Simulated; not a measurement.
# Ba6N4Ge4, r2SCAN: a self-consistent calculation at fixed positions

Program: an electronic-structure code (development build), plane waves with its own PAW datasets. The cell is strained, with displaced atoms. It was generated, and needn't be a real material.

## Input

Lengths are in Å, energies in eV and positions fractional. Keys for the starting density, mixing and convergence are left out.

```yaml
crystal:
  lattice:
    - [9.537932, 0.185875, -0.049962]
    - [0.078191, 4.015014, 0.027263]
    - [-4.063269, -0.01566, 9.573753]
  atoms:
    - { symbol: Ba, position: [0.034641, 0.266244, 0.18571] }
    - { symbol: Ba, position: [0.969036, 0.746569, 0.833314] }
    - { symbol: "N", position: [0.066121, 0.237462, 0.671677] }
    - { symbol: "N", position: [0.916599, 0.743048, 0.321077] }
    - { symbol: "N", position: [0.153699, 0.207078, 0.990136] }
    - { symbol: "N", position: [0.819616, 0.740054, 0.009056] }
    - { symbol: Ge, position: [0.265205, 0.233071, 0.854042] }
    - { symbol: Ge, position: [0.757489, 0.762917, 0.162336] }
    - { symbol: Ge, position: [0.41446, 0.209115, 0.45433] }
    - { symbol: Ge, position: [0.583674, 0.743809, 0.534521] }
    - { symbol: Ba, position: [0.620366, 0.27127, 0.848058] }
    - { symbol: Ba, position: [0.387239, 0.780988, 0.126652] }
    - { symbol: Ba, position: [0.819085, 0.259545, 0.43504] }
    - { symbol: Ba, position: [0.205134, 0.780018, 0.56053] }
kpoints:
  mp_grid: { grid: [2, 5, 2], shift: [0.0, 0.0, 0.0] }
magnetization:
  spin_polarized: false
scf:
  occupations: { method: fermi_dirac }
  lower_state_search: "off"
hamiltonian:
  pseudopotentials: { kind: paw }
  xc: r2scan
basis:
  ecutwfc: 500
```

## Result

- Free energy: -54546.6770 eV per cell, -3896.1912 eV per atom (its zero depends on the PAW datasets)
- Energy extrapolated to zero smearing: -54546.6222 eV per cell
- Valence electrons: 136
- k-points at the start of the run: 12
- Spin: not polarised

Electrons near each atom are the smooth valence density's integral over a sphere (radii in Å: Ba 1.40, N 1.02, Ge 1.40). The spheres may overlap, only waves up to 11 Å⁻¹ are summed, and the values aren't ionic charges.

| Atom | Electrons |
|---|---|
| Ba 1 | 7.43 |
| Ba 2 | 7.42 |
| N 3 | 4.66 |
| N 4 | 4.94 |
| N 5 | 4.71 |
| N 6 | 4.78 |
| Ge 7 | 12.98 |
| Ge 8 | 13.76 |
| Ge 9 | 12.99 |
| Ge 10 | 12.95 |
| Ba 11 | 7.38 |
| Ba 12 | 7.39 |
| Ba 13 | 7.43 |
| Ba 14 | 7.41 |

Long-wave Fourier components of the smooth valence density, as the integral over the cell of the density times exp(-iG·r), in electrons:

| h k l | d, Å | Re | Im |
|---|---|---|---|
| 0 0 1 | 9.552 | -2.68 | -1.55 |
| 1 0 0 | 8.755 | 0.06 | 0.46 |
| 1 0 -1 | 8.292 | -0.60 | 1.20 |
| 1 0 1 | 5.466 | 32.8 | -2.23 |
| 1 0 -2 | 5.132 | -28.0 | -2.60 |
| 0 0 2 | 4.776 | 15.5 | 2.91 |
| 2 0 -1 | 4.755 | -36.1 | 0.37 |
| 2 0 0 | 4.377 | -7.41 | 4.21 |
| 2 0 -2 | 4.146 | 12.3 | 0.02 |
| 0 1 0 | 4.013 | 5.82 | 0.52 |
| 0 1 1 | 3.717 | 14.1 | -0.54 |
| 1 1 0 | 3.706 | -32.0 | -5.63 |
| 0 1 -1 | 3.681 | -15.6 | 0.60 |
| 1 1 -1 | 3.651 | -7.68 | -1.98 |

This state isn't known to be the ground state.
